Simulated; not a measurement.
# Sr2Te3O4Br2, a composed functional: a self-consistent calculation at fixed positions

Program: an electronic-structure code (development build), plane waves with its own PAW datasets. The cell is a known structure type with other elements put in, at an estimated volume. It was generated, and needn't be a real material.

## Input

Lengths are in Å, energies in eV and positions fractional. Keys for the starting density, mixing and convergence are left out.

```yaml
crystal:
  lattice:
    - [0.0, 6.021655, 0.0]
    - [6.021655, 0.0, 0.0]
    - [3.010827, 3.010827, -7.29861]
  atoms:
    - { symbol: Sr, position: [0.369, 0.369, 0.262] }
    - { symbol: Sr, position: [0.631, 0.631, 0.738] }
    - { symbol: Te, position: [0.5, 0.0, 0.0] }
    - { symbol: Te, position: [0.0, 0.5, 0.0] }
    - { symbol: Te, position: [0.0, 0.0, 0.0] }
    - { symbol: O, position: [0.25, 0.25, 0.0] }
    - { symbol: O, position: [0.25, 0.75, 0.0] }
    - { symbol: O, position: [0.75, 0.75, 0.0] }
    - { symbol: O, position: [0.75, 0.25, 0.0] }
    - { symbol: Br, position: [0.75, 0.25, 0.5] }
    - { symbol: Br, position: [0.25, 0.75, 0.5] }
kpoints:
  mp_grid: { grid: [3, 3, 3], shift: [0.0, 0.0, 0.0] }
magnetization:
  spin_polarized: false
scf:
  occupations: { method: fermi_dirac }
  lower_state_search: "off"
hamiltonian:
  pseudopotentials: { kind: paw }
  xc:
    exchange: { pbe: { weight: 1.0, kappa: 1.192, mu: 0.1056 } }
    correlation: pbe
basis:
  ecutwfc: 420
```

## Result

- Free energy: -35251.3857 eV per cell, -3204.6714 eV per atom (its zero depends on the PAW datasets)
- Energy extrapolated to zero smearing: -35251.3474 eV per cell
- Valence electrons: 106
- k-points at the start of the run: 6
- Spin: not polarised

Electrons near each atom are the smooth valence density's integral over a sphere (radii in Å: Sr 1.40, Te 1.40, O 0.95, Br 1.40). The spheres may overlap, only waves up to 11 Å⁻¹ are summed, and the values aren't ionic charges.

| Atom | Electrons |
|---|---|
| Sr 1 | 7.91 |
| Sr 2 | 7.91 |
| Te 3 | 14.34 |
| Te 4 | 14.34 |
| Te 5 | 14.37 |
| O 6 | 5.70 |
| O 7 | 5.70 |
| O 8 | 5.70 |
| O 9 | 5.70 |
| Br 10 | 6.04 |
| Br 11 | 6.04 |

Long-wave Fourier components of the smooth valence density, as its integral over the cell times exp(-iG·r), in electrons:

| h k l | d, Å | Re | Im |
|---|---|---|---|
| 0 0 1 | 7.299 | 52.3 | 0.00 |
| 0 1 0 | 5.567 | 3.24 | 0.00 |
| 0 1 1 | 5.567 | 3.24 | 0.00 |
| 1 0 0 | 5.567 | 3.24 | 0.00 |
| 1 0 1 | 5.567 | 3.24 | 0.00 |
| 1 1 1 | 4.258 | -8.52 | 0.00 |
| 1 -1 0 | 4.258 | -8.52 | 0.00 |
| 0 1 2 | 3.785 | 19.8 | 0.00 |
| 0 1 -1 | 3.785 | 19.8 | 0.00 |
| 1 0 2 | 3.785 | 19.8 | 0.00 |
| 1 0 -1 | 3.785 | 19.8 | 0.00 |
| 1 1 0 | 3.678 | -3.75 | 0.00 |
| 1 1 2 | 3.678 | -3.75 | 0.00 |
| 1 -1 1 | 3.678 | -3.75 | 0.00 |

This state isn't known to be the ground state.
